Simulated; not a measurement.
# Pb2O7N2F2, r2SCAN: a self-consistent calculation at fixed positions

Program: an electronic-structure code (development build), plane waves with its own PAW datasets. The cell is strained, with displaced atoms. It was generated, and needn't be a real material.

## Input

Lengths are in Å, energies in eV and positions fractional. Keys for the starting density, mixing and convergence are left out.

```yaml
crystal:
  lattice:
    - [-5.2555, 0.016363, -0.018554]
    - [0.017612, 0.030816, 4.951808]
    - [-0.01502, 7.645554, 2.523173]
  atoms:
    - { symbol: Pb, position: [0.991002, 0.134666, 0.759103] }
    - { symbol: Pb, position: [0.999171, 0.878613, 0.241972] }
    - { symbol: O, position: [0.519175, 0.286794, 0.765842] }
    - { symbol: O, position: [0.5052, 0.081072, 0.239656] }
    - { symbol: O, position: [0.267803, 0.674073, 0.627363] }
    - { symbol: O, position: [0.697489, 0.298205, 0.384215] }
    - { symbol: O, position: [0.702866, 0.673175, 0.638489] }
    - { symbol: O, position: [0.27914, 0.299897, 0.37455] }
    - { symbol: "N", position: [0.495475, 0.557752, 0.669653] }
    - { symbol: "N", position: [0.506706, 0.234641, 0.322355] }
    - { symbol: F, position: [0.747701, 0.767301, 0.006596] }
    - { symbol: F, position: [0.254454, 0.765449, 0.00929] }
    - { symbol: O, position: [0.014865, 0.281657, 0.992991] }
kpoints:
  mp_grid: { grid: [4, 4, 3], shift: [0.5, 0.0, 0.5] }
magnetization:
  spin_polarized: false
scf:
  occupations: { method: fermi_dirac, width: 0.0249 }
  lower_state_search: "off"
hamiltonian:
  pseudopotentials: { kind: paw }
  xc: r2scan
basis:
  ecutwfc: 500
```

## Result

- Free energy: -30193.9692 eV per cell, -2322.6130 eV per atom (its zero depends on the PAW datasets)
- Energy extrapolated to zero smearing: -30193.9456 eV per cell
- Valence electrons: 94
- k-points at the start of the run: 24
- Spin: not polarised

Electrons near each atom are the smooth valence density's integral over a sphere (radii in Å: Pb 1.40, O 0.95, N 1.02, F 0.96). The spheres may overlap, only waves up to 11 Å⁻¹ are summed, and the values aren't ionic charges.

| Atom | Electrons |
|---|---|
| Pb 1 | 11.72 |
| Pb 2 | 11.71 |
| O 3 | 5.81 |
| O 4 | 6.18 |
| O 5 | 5.79 |
| O 6 | 6.07 |
| O 7 | 6.04 |
| O 8 | 5.78 |
| N 9 | 6.39 |
| N 10 | 7.02 |
| F 11 | 6.58 |
| F 12 | 6.56 |
| O 13 | 5.37 |

Long-wave Fourier components of the smooth valence density, as its integral over the cell times exp(-iG·r), in electrons:

| h k l | d, Å | Re | Im |
|---|---|---|---|
| 0 0 1 | 7.630 | 1.54 | 0.09 |
| 1 0 0 | 5.255 | 2.95 | 0.56 |
| 0 1 1 | 4.727 | 8.00 | -2.61 |
| 0 1 0 | 4.693 | 6.49 | -4.00 |
| 1 0 1 | 4.341 | 10.5 | 0.49 |
| 1 0 -1 | 4.315 | 13.0 | -0.55 |
| 0 0 2 | 3.815 | -14.9 | -0.45 |
| 0 1 2 | 3.570 | 11.7 | 17.8 |
| 0 1 -1 | 3.526 | 8.49 | 18.3 |
| 1 -1 -1 | 3.523 | 14.7 | -1.11 |
| 1 -1 0 | 3.515 | 11.4 | -3.45 |
| 1 1 1 | 3.506 | 13.2 | 2.81 |
| 1 1 0 | 3.485 | 12.7 | 5.01 |
| 1 0 2 | 3.096 | 0.65 | -1.66 |

This state isn't known to be the ground state.
